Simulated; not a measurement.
# F4Ni2, a composed functional: a self-consistent calculation at fixed positions

Program: an electronic-structure code (development build), plane waves with its own PAW datasets. The cell is a known structure type with other elements put in, at an estimated volume. It was generated, and needn't be a real material.

## Input

Lengths are in Å, energies in eV and positions fractional. Keys for the starting density, mixing and convergence are left out.

```yaml
crystal:
  lattice:
    - [0.0, 3.8349695, 0.0]
    - [3.8349695, 0.0, 0.0]
    - [1.91748425, 1.91748425, -4.79498278]
  atoms:
    - { symbol: F, position: [0.4156, 0.1656, 0.6688] }
    - { symbol: F, position: [0.1656, 0.4156, 0.1688] }
    - { symbol: F, position: [0.5844, 0.8344, 0.3312] }
    - { symbol: F, position: [0.8344, 0.5844, 0.8312] }
    - { symbol: Ni, position: [0.625, 0.375, 0.25] }
    - { symbol: Ni, position: [0.375, 0.625, 0.75] }
kpoints:
  mp_grid: { grid: [5, 5, 4], shift: [0.0, 0.0, 0.0] }
magnetization:
  spin_polarized: false
scf:
  occupations: { method: tetrahedron }
  lower_state_search: "off"
hamiltonian:
  pseudopotentials: { kind: paw }
  xc: { exchange: { rpbe: 0.4, slater: 0.6 }, correlation: pbesol }
basis:
  ecutwfc: 420
```

## Result

- Free energy: -14759.6657 eV per cell, -2459.9443 eV per atom (its zero depends on the PAW datasets)
- Valence electrons: 64
- k-points at the start of the run: 33
- Spin: not polarised

Electrons near each atom are the smooth valence density's integral over a sphere (radii in Å: F 0.96, Ni 1.38). The spheres may overlap, only waves up to 11 Å⁻¹ are summed, and the values aren't ionic charges.

| Atom | Electrons |
|---|---|
| F 1 | 6.70 |
| F 2 | 6.70 |
| F 3 | 6.70 |
| F 4 | 6.70 |
| Ni 5 | 18.03 |
| Ni 6 | 18.03 |

Long-wave Fourier components of the smooth valence density, as its integral over the cell times exp(-iG·r), in electrons:

| h k l | d, Å | Re | Im |
|---|---|---|---|
| 0 1 1 | 3.561 | -24.5 | 0.00 |
| 1 0 1 | 3.561 | 24.5 | 0.00 |
| 0 1 0 | 3.561 | -24.5 | 0.00 |
| 1 0 0 | 3.561 | -24.5 | 0.00 |
| 0 1 2 | 2.455 | 7.79 | 0.00 |
| 0 1 -1 | 2.455 | 7.79 | 0.00 |
| 1 0 2 | 2.455 | 7.79 | 0.00 |
| 1 0 -1 | 2.455 | -7.79 | 0.00 |
| 0 0 2 | 2.397 | -33.8 | 0.00 |
| 1 1 2 | 2.360 | -7.62 | 0.00 |
| 1 -1 1 | 2.360 | -7.62 | 0.00 |
| 1 -1 -1 | 2.360 | 7.62 | 0.00 |
| 1 1 0 | 2.360 | 7.62 | 0.00 |
| 0 2 1 | 1.917 | 35.3 | 0.00 |

This state isn't known to be the ground state.
